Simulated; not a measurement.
# PtBr2, a composed functional: a self-consistent calculation at fixed positions

Program: an electronic-structure code (development build), plane waves with its own PAW datasets. The cell is a known structure type with other elements put in, then strained and with its atoms displaced. It was generated, and needn't be a real material.

## Input

Lengths are in Å, energies in eV and positions fractional. Keys for the starting density, mixing and convergence are left out.

```yaml
crystal:
  lattice:
    - [3.734539, 0.006764, -0.007437]
    - [-1.861411, 3.22461, 0.00554]
    - [-1.877528, 1.076069, 6.148864]
  atoms:
    - { symbol: Pt, position: [0.981501, 0.010799, 0.998255] }
    - { symbol: Br, position: [0.271395, 0.754126, 0.779826] }
    - { symbol: Br, position: [0.716232, 0.260616, 0.22915] }
kpoints:
  mp_grid: { grid: [6, 6, 3], shift: [0.0, 0.5, 0.0] }
magnetization:
  spin_polarized: false
scf:
  occupations: { method: fermi_dirac }
  lower_state_search: "off"
hamiltonian:
  pseudopotentials: { kind: paw }
  xc: { exchange: slater, correlation: none }
basis:
  ecutwfc: 420
```

## Result

- Free energy: -17237.3271 eV per cell, -5745.7757 eV per atom (its zero depends on the PAW datasets)
- Energy extrapolated to zero smearing: -17237.2561 eV per cell
- Valence electrons: 32
- k-points at the start of the run: 54
- Spin: not polarised

Electrons near each atom are the smooth valence density's integral over a sphere (radii in Å: Pt 1.40, Br 1.40). The spheres may overlap, only waves up to 11 Å⁻¹ are summed, and the values aren't ionic charges.

| Atom | Electrons |
|---|---|
| Pt 1 | 17.01 |
| Br 2 | 6.15 |
| Br 3 | 6.09 |

Long-wave Fourier components of the smooth valence density, as its integral over the cell times exp(-iG·r), in electrons:

| h k l | d, Å | Re | Im |
|---|---|---|---|
| 0 0 1 | 6.144 | 17.5 | 0.12 |
| 1 0 0 | 3.187 | 10.3 | 1.28 |
| 1 -1 -1 | 3.181 | 11.4 | 1.98 |
| 0 1 0 | 3.179 | 11.2 | -0.77 |
| 0 0 2 | 3.072 | 5.62 | 0.55 |
| 1 0 -1 | 3.058 | 5.21 | 0.77 |
| 0 1 1 | 3.048 | 5.32 | -0.20 |
| 1 -1 0 | 3.042 | 5.23 | 1.54 |
| 1 -1 -2 | 2.649 | 13.5 | 2.12 |
| 1 0 1 | 2.646 | 13.4 | 1.27 |
| 0 1 -1 | 2.643 | 13.6 | -0.83 |
| 1 0 -2 | 2.436 | 8.05 | 0.76 |
| 0 1 2 | 2.430 | 7.56 | -0.28 |
| 1 -1 1 | 2.424 | 7.20 | 1.60 |

This state isn't known to be the ground state.
